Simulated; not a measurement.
# Sn2Se8Cu4Hg2, PBE: a self-consistent calculation at fixed positions

Program: an electronic-structure code (development build), plane waves with its own PAW datasets. The cell is a slab in vacuum. It was generated, and needn't be a real material.

## Input

Lengths are in Å, energies in eV and positions fractional. Keys for the starting density, mixing and convergence are left out.

```yaml
crystal:
  lattice:
    - [7.068631, 0.0, 0.0]
    - [2.007329, -5.256073, 0.0]
    - [0.0, 0.0, 18.318096]
  atoms:
    - { symbol: Sn, position: [0.140796, 0.448994, 0.123686] }
    - { symbol: Sn, position: [0.470866, 0.296553, 0.410867] }
    - { symbol: Se, position: [0.829598, 0.355024, 0.095615] }
    - { symbol: Se, position: [0.15915, 0.213116, 0.378138] }
    - { symbol: Se, position: [0.446664, 0.049186, 0.155697] }
    - { symbol: Se, position: [0.770176, 0.902703, 0.434476] }
    - { symbol: Se, position: [0.995645, 0.759916, 0.231148] }
    - { symbol: Se, position: [0.311046, 0.621418, 0.514675] }
    - { symbol: Se, position: [0.300837, 0.589461, 0.015766] }
    - { symbol: Se, position: [0.60785, 0.455996, 0.297657] }
    - { symbol: Cu, position: [0.727221, 0.154471, 0.195225] }
    - { symbol: Cu, position: [0.048641, 0.028784, 0.475701] }
    - { symbol: Cu, position: [0.561142, 0.740146, 0.05357] }
    - { symbol: Cu, position: [0.894194, 0.588354, 0.336841] }
    - { symbol: Hg, position: [0.286622, 0.880696, 0.266574] }
    - { symbol: Hg, position: [0.622085, 0.744973, 0.544923] }
kpoints:
  mp_grid: { grid: [3, 4, 1], shift: [0.5, 0.5, 0.0] }
magnetization:
  spin_polarized: false
scf:
  occupations: { method: fermi_dirac }
  lower_state_search: "off"
hamiltonian:
  pseudopotentials: { kind: paw }
  xc: pbe
basis:
  ecutwfc: 420
```

## Result

- Free energy: -109929.2961 eV per cell, -6870.5810 eV per atom (its zero depends on the PAW datasets)
- Energy extrapolated to zero smearing: -109929.1731 eV per cell
- Valence electrons: 272
- k-points at the start of the run: 6
- Spin: not polarised

Electrons near each atom are the smooth valence density's integral over a sphere (radii in Å: Sn 1.40, Se 1.40, Cu 1.40, Hg 1.40). The spheres may overlap, only waves up to 11 Å⁻¹ are summed, and the values aren't ionic charges.

| Atom | Electrons |
|---|---|
| Sn 1 | 12.34 |
| Sn 2 | 12.36 |
| Se 3 | 15.06 |
| Se 4 | 15.15 |
| Se 5 | 15.09 |
| Se 6 | 15.13 |
| Se 7 | 15.18 |
| Se 8 | 15.00 |
| Se 9 | 14.93 |
| Se 10 | 15.05 |
| Cu 11 | 18.58 |
| Cu 12 | 18.42 |
| Cu 13 | 18.33 |
| Cu 14 | 18.56 |
| Hg 15 | 18.67 |
| Hg 16 | 18.56 |

Long-wave Fourier components of the smooth valence density, as its integral over the cell times exp(-iG·r), in electrons:

| h k l | d, Å | Re | Im |
|---|---|---|---|
| 0 0 1 | 18.318 | -33.8 | -144 |
| 0 0 2 | 9.159 | 25.8 | -11.5 |
| 1 0 0 | 6.604 | -13.1 | 5.58 |
| 1 0 1 | 6.212 | -6.92 | -10.1 |
| 1 0 -1 | 6.212 | -24.0 | 5.15 |
| 0 0 3 | 6.106 | -23.4 | -24.5 |
| 1 0 2 | 5.356 | -8.78 | 13.0 |
| 1 0 -2 | 5.356 | -26.3 | -35.7 |
| 0 1 0 | 5.256 | -6.34 | 29.2 |
| 1 1 0 | 5.092 | 6.49 | -12.2 |
| 0 1 1 | 5.052 | -29.9 | -12.3 |
| 0 1 -1 | 5.052 | -14.6 | -6.58 |
| 1 1 1 | 4.906 | 0.49 | -0.91 |
| 1 1 -1 | 4.906 | -1.78 | -4.34 |

This state isn't known to be the ground state.
